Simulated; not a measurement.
# Dy3ErSbSn4Ni2, r2SCAN: a self-consistent calculation at fixed positions

Program: an electronic-structure code (development build), plane waves with its own PAW datasets. The cell is a crystal's, with a point defect. It was generated, and needn't be a real material.

## Input

Lengths are in Å, energies in eV and positions fractional. Keys for the starting density, mixing and convergence are left out.

```yaml
crystal:
  lattice:
    - [-0.011324, 4.45227, 0.004379]
    - [8.138849, -2.246813, 0.000636]
    - [2.357906, -0.012901, -6.981692]
  atoms:
    - { symbol: Dy, position: [0.397908, 0.803235, 0.389919] }
    - { symbol: Dy, position: [0.603348, 0.186611, 0.603459] }
    - { symbol: Er, position: [0.353473, 0.672662, 0.932007] }
    - { symbol: Dy, position: [0.62934, 0.312886, 0.05622] }
    - { symbol: Sb, position: [0.982091, 0.003957, 0.004637] }
    - { symbol: Sn, position: [0.205699, 0.405319, 0.713314] }
    - { symbol: Sn, position: [0.797246, 0.601557, 0.270805] }
    - { symbol: Sn, position: [0.074649, 0.133849, 0.3437] }
    - { symbol: Sn, position: [0.923621, 0.877285, 0.659493] }
    - { symbol: Ni, position: [0.217791, 0.44054, 0.364823] }
    - { symbol: Ni, position: [0.80404, 0.564439, 0.649478] }
kpoints:
  mp_grid: { grid: [4, 3, 3], shift: [0.0, 0.5, 0.5] }
magnetization:
  spin_polarized: false
scf:
  occupations: { method: fermi_dirac, width: 0.1299 }
  lower_state_search: standard
hamiltonian:
  pseudopotentials: { kind: paw }
  xc: r2scan
basis:
  ecutwfc: 500
```

## Result

- Free energy: -86288.5212 eV per cell, -7844.4110 eV per atom (its zero depends on the PAW datasets)
- Energy extrapolated to zero smearing: -86287.5475 eV per cell
- Valence electrons: 189
- k-points at the start of the run: 19
- Spin: not polarised

Electrons near each atom are the smooth valence density's integral over a sphere (radii in Å: Dy 1.40, Er 1.40, Sb 1.40, Sn 1.40, Ni 1.38). The spheres may overlap, only waves up to 11 Å⁻¹ are summed, and the values aren't ionic charges.

| Atom | Electrons |
|---|---|
| Dy 1 | 17.86 |
| Dy 2 | 17.89 |
| Er 3 | 19.97 |
| Dy 4 | 17.84 |
| Sb 5 | 13.09 |
| Sn 6 | 12.56 |
| Sn 7 | 12.50 |
| Sn 8 | 12.58 |
| Sn 9 | 12.56 |
| Ni 10 | 17.77 |
| Ni 11 | 17.71 |

Long-wave Fourier components of the smooth valence density, as its integral over the cell times exp(-iG·r), in electrons:

| h k l | d, Å | Re | Im |
|---|---|---|---|
| 0 1 0 | 7.707 | -24.8 | 1.48 |
| 0 0 1 | 6.982 | -19.2 | 1.96 |
| 0 1 1 | 6.266 | -0.93 | -0.07 |
| 0 1 -1 | 4.507 | 6.17 | 3.07 |
| 1 -1 0 | 4.282 | 1.62 | 4.87 |
| 1 0 0 | 4.273 | -1.77 | -1.83 |
| 0 2 1 | 3.950 | -1.67 | -0.47 |
| 0 2 0 | 3.853 | -3.68 | -6.20 |
| 1 -1 -1 | 3.808 | -4.74 | 1.97 |
| 1 0 1 | 3.794 | -18.6 | 2.20 |
| 0 1 2 | 3.649 | -6.96 | -6.74 |
| 1 0 -1 | 3.511 | 8.10 | 0.03 |
| 1 -1 1 | 3.511 | 13.5 | -2.31 |
| 0 0 2 | 3.491 | 6.27 | 1.63 |

This state isn't known to be the ground state.
